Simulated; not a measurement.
# Te2Au2Rb2, r2SCAN: a self-consistent calculation at fixed positions

Program: an electronic-structure code (development build), plane waves with its own PAW datasets. The cell matches entry 1510283 of the Crystallography Open Database, at 1.038 times its volume per atom.

## Input

Lengths are in Å, energies in eV and positions fractional. Keys for the starting density, mixing and convergence are left out.

```yaml
crystal:
  lattice:
    - [6.01031062, 0.0, 0.0]
    - [0.0, 5.14156963, 0.0]
    - [0.0, 0.0, 7.29519677]
  atoms:
    - { symbol: Te, position: [0.25, 0.0, 0.2965] }
    - { symbol: Te, position: [0.75, 0.0, 0.7035] }
    - { symbol: Au, position: [0.0, 0.0, 0.0] }
    - { symbol: Au, position: [0.5, 0.0, 0.0] }
    - { symbol: Rb, position: [0.25, 0.5, 0.7073] }
    - { symbol: Rb, position: [0.75, 0.5, 0.2927] }
kpoints:
  mp_grid: { grid: [3, 4, 3], shift: [0.0, 0.5, 0.0] }
magnetization:
  spin_polarized: false
scf:
  occupations: { method: gaussian, width: 0.0116 }
  lower_state_search: "off"
hamiltonian:
  pseudopotentials: { kind: paw }
  xc: r2scan
basis:
  ecutwfc: 500
```

## Result

- Free energy: -46877.3561 eV per cell, -7812.8927 eV per atom (its zero depends on the PAW datasets)
- Energy extrapolated to zero smearing: -46877.3561 eV per cell
- Valence electrons: 88
- k-points at the start of the run: 8
- Spin: not polarised

Electrons near each atom are the smooth valence density's integral over a sphere (radii in Å: Te 1.40, Au 1.40, Rb 1.40). The spheres may overlap, only waves up to 11 Å⁻¹ are summed, and the values aren't ionic charges.

| Atom | Electrons |
|---|---|
| Te 1 | 14.17 |
| Te 2 | 14.17 |
| Au 3 | 17.88 |
| Au 4 | 17.88 |
| Rb 5 | 7.45 |
| Rb 6 | 7.45 |

Long-wave Fourier components of the smooth valence density, as its integral over the cell times exp(-iG·r), in electrons:

| h k l | d, Å | Re | Im |
|---|---|---|---|
| 0 0 1 | 7.295 | 22.5 | 0.00 |
| 0 1 0 | 5.142 | 45.0 | 0.00 |
| 1 0 1 | 4.639 | -12.2 | 0.00 |
| 1 0 -1 | 4.639 | 12.2 | 0.00 |
| 0 1 1 | 4.203 | 25.6 | 0.00 |
| 0 1 -1 | 4.203 | 25.6 | 0.00 |
| 0 0 2 | 3.648 | -0.09 | 0.00 |
| 1 1 1 | 3.444 | -29.4 | 0.00 |
| 1 1 -1 | 3.444 | 29.4 | 0.00 |
| 1 -1 1 | 3.444 | -29.4 | 0.00 |
| 1 -1 -1 | 3.444 | 29.4 | 0.00 |
| 1 0 2 | 3.118 | 6.40 | 0.00 |
| 1 0 -2 | 3.118 | -6.40 | 0.00 |
| 2 0 0 | 3.005 | -3.67 | 0.00 |

This state isn't known to be the ground state.
